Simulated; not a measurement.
# Ho3Be9, PBE: a self-consistent calculation at fixed positions

Program: an electronic-structure code (development build), plane waves with its own PAW datasets. The cell is a known structure type with other elements put in, at an estimated volume. It was generated, and needn't be a real material.

## Input

Lengths are in Å, energies in eV and positions fractional. Keys for the starting density, mixing and convergence are left out.

```yaml
crystal:
  lattice:
    - [5.534879, 0.0, 0.0]
    - [-2.76744, 4.793348, 0.0]
    - [0.0, -3.195562, 6.31414]
  atoms:
    - { symbol: Ho, position: [0.0, 0.0, 0.0] }
    - { symbol: Be, position: [0.5, 0.0, 0.0] }
    - { symbol: Be, position: [0.0, 0.5, 0.0] }
    - { symbol: Be, position: [0.5, 0.5, 0.0] }
    - { symbol: Ho, position: [0.21754, 0.43508, 0.65262] }
    - { symbol: Ho, position: [0.78246, 0.56492, 0.34738] }
    - { symbol: Be, position: [0.2964, 0.5928, 0.3309] }
    - { symbol: Be, position: [0.7381, 0.0345, 0.3309] }
    - { symbol: Be, position: [0.2964, 0.0345, 0.3309] }
    - { symbol: Be, position: [0.2619, 0.9655, 0.6691] }
    - { symbol: Be, position: [0.7036, 0.4072, 0.6691] }
    - { symbol: Be, position: [0.7036, 0.9655, 0.6691] }
kpoints:
  mp_grid: { grid: [4, 4, 3], shift: [0.0, 0.0, 0.0] }
magnetization:
  spin_polarized: false
scf:
  occupations: { method: fermi_dirac, width: 0.0322 }
  lower_state_search: "off"
hamiltonian:
  pseudopotentials: { kind: paw }
  xc: pbe
basis:
  ecutwfc: 420
```

## Result

- Free energy: -34779.0994 eV per cell, -2898.2583 eV per atom (its zero depends on the PAW datasets)
- Energy extrapolated to zero smearing: -34778.9216 eV per cell
- Valence electrons: 81
- k-points at the start of the run: 17
- Spin: not polarised

Electrons near each atom are the smooth valence density's integral over a sphere (radii in Å: Ho 1.40, Be 1.31). The spheres may overlap, only waves up to 11 Å⁻¹ are summed, and the values aren't ionic charges.

| Atom | Electrons |
|---|---|
| Ho 1 | 19.12 |
| Be 2 | 1.74 |
| Be 3 | 1.73 |
| Be 4 | 1.73 |
| Ho 5 | 19.16 |
| Ho 6 | 19.16 |
| Be 7 | 1.77 |
| Be 8 | 1.77 |
| Be 9 | 1.77 |
| Be 10 | 1.77 |
| Be 11 | 1.77 |
| Be 12 | 1.77 |

Long-wave Fourier components of the smooth valence density, as its integral over the cell times exp(-iG·r), in electrons:

| h k l | d, Å | Re | Im |
|---|---|---|---|
| 0 0 1 | 6.314 | -2.65 | 0.00 |
| 1 0 0 | 4.647 | 21.3 | 0.00 |
| 0 1 -1 | 4.647 | 21.3 | 0.00 |
| 1 -1 0 | 4.647 | 21.3 | 0.00 |
| 0 1 0 | 4.277 | -12.5 | 0.00 |
| 1 0 -1 | 4.277 | -12.5 | 0.00 |
| 1 -1 1 | 4.277 | -12.5 | 0.00 |
| 0 1 -2 | 3.369 | 33.2 | 0.00 |
| 1 0 1 | 3.369 | 33.2 | 0.00 |
| 1 -1 -1 | 3.369 | 33.2 | 0.00 |
| 0 0 2 | 3.157 | 4.31 | 0.00 |
| 0 1 1 | 2.972 | 35.3 | 0.00 |
| 1 0 -2 | 2.972 | 35.3 | 0.00 |
| 1 -1 2 | 2.972 | 35.3 | 0.00 |

This state isn't known to be the ground state.
